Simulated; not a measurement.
# MgC4F6, r2SCAN: a self-consistent calculation at fixed positions

Program: an electronic-structure code (development build), plane waves with its own PAW datasets. The cell is a known structure type with other elements put in, at an estimated volume. It was generated, and needn't be a real material.

## Input

Lengths are in Å, energies in eV and positions fractional. Keys for the starting density, mixing and convergence are left out.

```yaml
crystal:
  lattice:
    - [4.767681, 0.0, 0.0]
    - [-1.627197, 5.269644, 0.0]
    - [-2.035038, -2.247852, 5.351732]
  atoms:
    - { symbol: Mg, position: [0.0, 0.0, 0.0] }
    - { symbol: C, position: [0.211, 0.131, 0.8091] }
    - { symbol: C, position: [0.789, 0.869, 0.1909] }
    - { symbol: F, position: [0.3881, 0.0127, 0.7443] }
    - { symbol: F, position: [0.6119, 0.9873, 0.2557] }
    - { symbol: C, position: [0.192, 0.324, 0.7372] }
    - { symbol: C, position: [0.808, 0.676, 0.2628] }
    - { symbol: F, position: [0.3306, 0.4104, 0.617] }
    - { symbol: F, position: [0.6694, 0.5896, 0.383] }
    - { symbol: F, position: [0.028, 0.4587, 0.7829] }
    - { symbol: F, position: [0.972, 0.5413, 0.2171] }
kpoints:
  mp_grid: { grid: [5, 4, 4], shift: [0.0, 0.0, 0.0] }
magnetization:
  spin_polarized: false
scf:
  occupations: { method: fermi_dirac }
  lower_state_search: "off"
hamiltonian:
  pseudopotentials: { kind: paw }
  xc: r2scan
basis:
  ecutwfc: 500
```

## Result

- Free energy: -7782.8934 eV per cell, -707.5358 eV per atom (its zero depends on the PAW datasets)
- Energy extrapolated to zero smearing: -7782.8934 eV per cell
- Valence electrons: 68
- k-points at the start of the run: 42
- Spin: not polarised

Electrons near each atom are the smooth valence density's integral over a sphere (radii in Å: Mg 1.40, C 1.06, F 0.96). The spheres may overlap, only waves up to 11 Å⁻¹ are summed, and the values aren't ionic charges.

| Atom | Electrons |
|---|---|
| Mg 1 | 9.48 |
| C 2 | 5.22 |
| C 3 | 5.22 |
| F 4 | 6.92 |
| F 5 | 6.92 |
| C 6 | 6.31 |
| C 7 | 6.31 |
| F 8 | 7.01 |
| F 9 | 7.01 |
| F 10 | 6.96 |
| F 11 | 6.96 |

Long-wave Fourier components of the smooth valence density, as its integral over the cell times exp(-iG·r), in electrons:

| h k l | d, Å | Re | Im |
|---|---|---|---|
| 0 0 1 | 5.352 | 3.16 | 0.00 |
| 0 1 0 | 4.859 | -0.08 | 0.00 |
| 0 1 -1 | 4.589 | -3.43 | 0.00 |
| 1 0 -1 | 4.281 | -12.4 | 0.00 |
| 1 0 0 | 4.095 | 8.22 | 0.00 |
| 1 -1 0 | 4.070 | 8.18 | 0.00 |
| 1 -1 -1 | 3.428 | 1.48 | 0.00 |
| 1 -1 1 | 3.079 | -1.49 | 0.00 |
| 0 1 1 | 3.056 | 27.5 | 0.00 |
| 1 1 -1 | 3.032 | 1.49 | 0.00 |
| 1 0 -2 | 2.895 | 8.82 | 0.00 |
| 0 1 -2 | 2.858 | 7.07 | 0.00 |
| 1 0 1 | 2.727 | 34.9 | 0.00 |
| 0 0 2 | 2.676 | -18.0 | 0.00 |

This state isn't known to be the ground state.
